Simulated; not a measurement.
# CH4, PBE: a self-consistent calculation at fixed positions

Program: an electronic-structure code (development build), plane waves with its own PAW datasets. The system is an isolated atom, molecule or cluster in a periodic box.

## Input

Lengths are in Å, energies in eV and positions fractional. Keys for the starting density, mixing and convergence are left out.

```yaml
crystal:
  lattice:
    - [12.312931, 0.0, 0.0]
    - [0.0, 12.469847, 0.0]
    - [0.0, 0.0, 12.295738]
  atoms:
    - { symbol: C, position: [0.482486784, 0.495687681, 0.483293556] }
    - { symbol: H, position: [0.562286967, 0.524979796, 0.458343034] }
    - { symbol: H, position: [0.489394004, 0.467833654, 0.561674905] }
    - { symbol: H, position: [0.468897101, 0.432204993, 0.438325095] }
    - { symbol: H, position: [0.437713033, 0.567795007, 0.47292673] }
kpoints:
  mp_grid: { grid: [1, 1, 1], shift: [0.0, 0.0, 0.0] }
magnetization:
  spin_polarized: false
scf:
  occupations: { method: fermi_dirac }
  lower_state_search: "off"
hamiltonian:
  pseudopotentials: { kind: paw }
  xc: pbe
basis:
  ecutwfc: 420
```

## Result

- Free energy: -315.1716 eV per cell, -63.0343 eV per atom (its zero depends on the PAW datasets)
- Energy extrapolated to zero smearing: -315.1716 eV per cell
- Valence electrons: 8
- k-points at the start of the run: 1
- Spin: not polarised

Electrons near each atom are the smooth valence density's integral over a sphere (radii in Å: C 1.06, H 0.66). The spheres may overlap, only waves up to 11 Å⁻¹ are summed, and the values aren't ionic charges.

| Atom | Electrons |
|---|---|
| C 1 | 4.83 |
| H 2 | 0.87 |
| H 3 | 0.95 |
| H 4 | 1.02 |
| H 5 | 0.90 |

Long-wave Fourier components of the smooth valence density, as its integral over the cell times exp(-iG·r), in electrons:

| h k l | d, Å | Re | Im |
|---|---|---|---|
| 0 1 0 | 12.470 | -7.59 | -0.15 |
| 1 0 0 | 12.313 | -7.58 | -0.69 |
| 0 0 1 | 12.296 | -7.56 | -0.82 |
| 1 1 0 | 8.761 | 7.19 | 0.80 |
| 1 -1 0 | 8.761 | 7.20 | 0.46 |
| 0 1 1 | 8.755 | 7.19 | 0.88 |
| 0 1 -1 | 8.755 | 7.17 | -0.65 |
| 1 0 1 | 8.700 | 7.11 | 1.41 |
| 1 0 -1 | 8.700 | 7.23 | -0.11 |
| 1 1 1 | 7.135 | -6.76 | -1.43 |
| 1 1 -1 | 7.135 | -6.84 | -0.04 |
| 1 -1 1 | 7.135 | -6.76 | -1.17 |
| 1 -1 -1 | 7.135 | -6.87 | 0.26 |
| 0 2 0 | 6.235 | 6.49 | 0.27 |

This state isn't known to be the ground state.
